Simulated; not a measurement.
# TeSi, r2SCAN: a self-consistent calculation at fixed positions

Program: an electronic-structure code (development build), plane waves with its own PAW datasets. The cell is a known structure type with other elements put in, at an estimated volume. It was generated, and needn't be a real material.

## Input

Lengths are in Å, energies in eV and positions fractional. Keys for the starting density, mixing and convergence are left out.

```yaml
crystal:
  lattice:
    - [3.441624, 0.0, 0.0]
    - [0.0, 3.441624, 0.0]
    - [0.0, 0.0, 3.441624]
  atoms:
    - { symbol: Te, position: [0.5, 0.5, 0.5] }
    - { symbol: Si, position: [0.0, 0.0, 0.0] }
kpoints:
  mp_grid: { grid: [5, 5, 5], shift: [0.5, 0.5, 0.5] }
magnetization:
  spin_polarized: false
scf:
  occupations: { method: fermi_dirac, width: 0.1102 }
  lower_state_search: "off"
hamiltonian:
  pseudopotentials: { kind: paw }
  xc: r2scan
basis:
  ecutwfc: 500
```

## Result

- Free energy: -7632.4413 eV per cell, -3816.2207 eV per atom (its zero depends on the PAW datasets)
- Energy extrapolated to zero smearing: -7632.4312 eV per cell
- Valence electrons: 20
- k-points at the start of the run: 10
- Spin: not polarised

Electrons near each atom are the smooth valence density's integral over a sphere (radii in Å: Te 1.40, Si 1.40). The spheres may overlap, only waves up to 11 Å⁻¹ are summed, and the values aren't ionic charges.

| Atom | Electrons |
|---|---|
| Te 1 | 14.12 |
| Si 2 | 2.99 |

Long-wave Fourier components of the smooth valence density, as its integral over the cell times exp(-iG·r), in electrons:

| h k l | d, Å | Re | Im |
|---|---|---|---|
| 0 0 1 | 3.442 | -9.03 | 0.00 |
| 0 1 0 | 3.442 | -9.03 | 0.00 |
| 1 0 0 | 3.442 | -9.03 | 0.00 |
| 0 1 1 | 2.434 | 8.00 | 0.00 |
| 0 1 -1 | 2.434 | 8.00 | 0.00 |
| 1 0 1 | 2.434 | 8.00 | 0.00 |
| 1 0 -1 | 2.434 | 8.00 | 0.00 |
| 1 1 0 | 2.434 | 8.00 | 0.00 |
| 1 -1 0 | 2.434 | 8.00 | 0.00 |
| 1 1 1 | 1.987 | -5.92 | 0.00 |
| 1 1 -1 | 1.987 | -5.92 | 0.00 |
| 1 -1 1 | 1.987 | -5.92 | 0.00 |
| 1 -1 -1 | 1.987 | -5.92 | 0.00 |
| 0 0 2 | 1.721 | 4.58 | 0.00 |

This state isn't known to be the ground state.
